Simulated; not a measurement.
# B2Y2Au2, PBE: a self-consistent calculation at fixed positions

Program: an electronic-structure code (development build), plane waves with its own PAW datasets. The cell is a known structure type with other elements put in, at an estimated volume. It was generated, and needn't be a real material.

## Input

Lengths are in Å, energies in eV and positions fractional. Keys for the starting density, mixing and convergence are left out.

```yaml
crystal:
  lattice:
    - [4.075228, 0.0, 0.0]
    - [-2.037614, 3.529254, 0.0]
    - [0.0, 0.0, 7.171566]
  atoms:
    - { symbol: B, position: [0.3333, 0.6667, 0.775] }
    - { symbol: B, position: [0.6666, 0.3333, 0.275] }
    - { symbol: "Y", position: [0.0, 0.0, 0.0] }
    - { symbol: "Y", position: [0.0, 0.0, 0.5] }
    - { symbol: Au, position: [0.3333, 0.6667, 0.234] }
    - { symbol: Au, position: [0.6666, 0.3333, 0.734] }
kpoints:
  mp_grid: { grid: [5, 5, 3], shift: [0.0, 0.0, 0.0] }
magnetization:
  spin_polarized: false
scf:
  occupations: { method: fermi_dirac }
  lower_state_search: "off"
hamiltonian:
  pseudopotentials: { kind: paw }
  xc: pbe
basis:
  ecutwfc: 420
```

## Result

- Free energy: -34309.4763 eV per cell, -5718.2460 eV per atom (its zero depends on the PAW datasets)
- Energy extrapolated to zero smearing: -34309.3999 eV per cell
- Valence electrons: 66
- k-points at the start of the run: 24
- Spin: not polarised

Electrons near each atom are the smooth valence density's integral over a sphere (radii in Å: B 1.15, Y 1.40, Au 1.40). The spheres may overlap, only waves up to 11 Å⁻¹ are summed, and the values aren't ionic charges.

| Atom | Electrons |
|---|---|
| B 1 | 2.54 |
| B 2 | 2.54 |
| Y 3 | 8.93 |
| Y 4 | 8.93 |
| Au 5 | 18.10 |
| Au 6 | 18.10 |

Long-wave Fourier components of the smooth valence density, as its integral over the cell times exp(-iG·r), in electrons:

| h k l | d, Å | Re | Im |
|---|---|---|---|
| 0 0 2 | 3.586 | -16.9 | -4.25 |
| 0 1 0 | 3.529 | -2.55 | 0.00 |
| 1 0 0 | 3.529 | -2.55 | 0.00 |
| 1 -1 0 | 3.529 | -2.55 | 0.00 |
| 0 1 1 | 3.167 | 18.6 | 2.58 |
| 0 1 -1 | 3.167 | -18.6 | 2.58 |
| 1 0 1 | 3.167 | -18.6 | -2.58 |
| 1 0 -1 | 3.167 | 18.6 | -2.57 |
| 1 -1 1 | 3.167 | 18.6 | 2.58 |
| 1 -1 -1 | 3.167 | -18.6 | 2.57 |
| 0 1 2 | 2.515 | 18.7 | 1.63 |
| 0 1 -2 | 2.515 | 18.7 | -1.63 |
| 1 0 2 | 2.515 | 18.7 | 1.63 |
| 1 0 -2 | 2.515 | 18.7 | -1.63 |

This state isn't known to be the ground state.
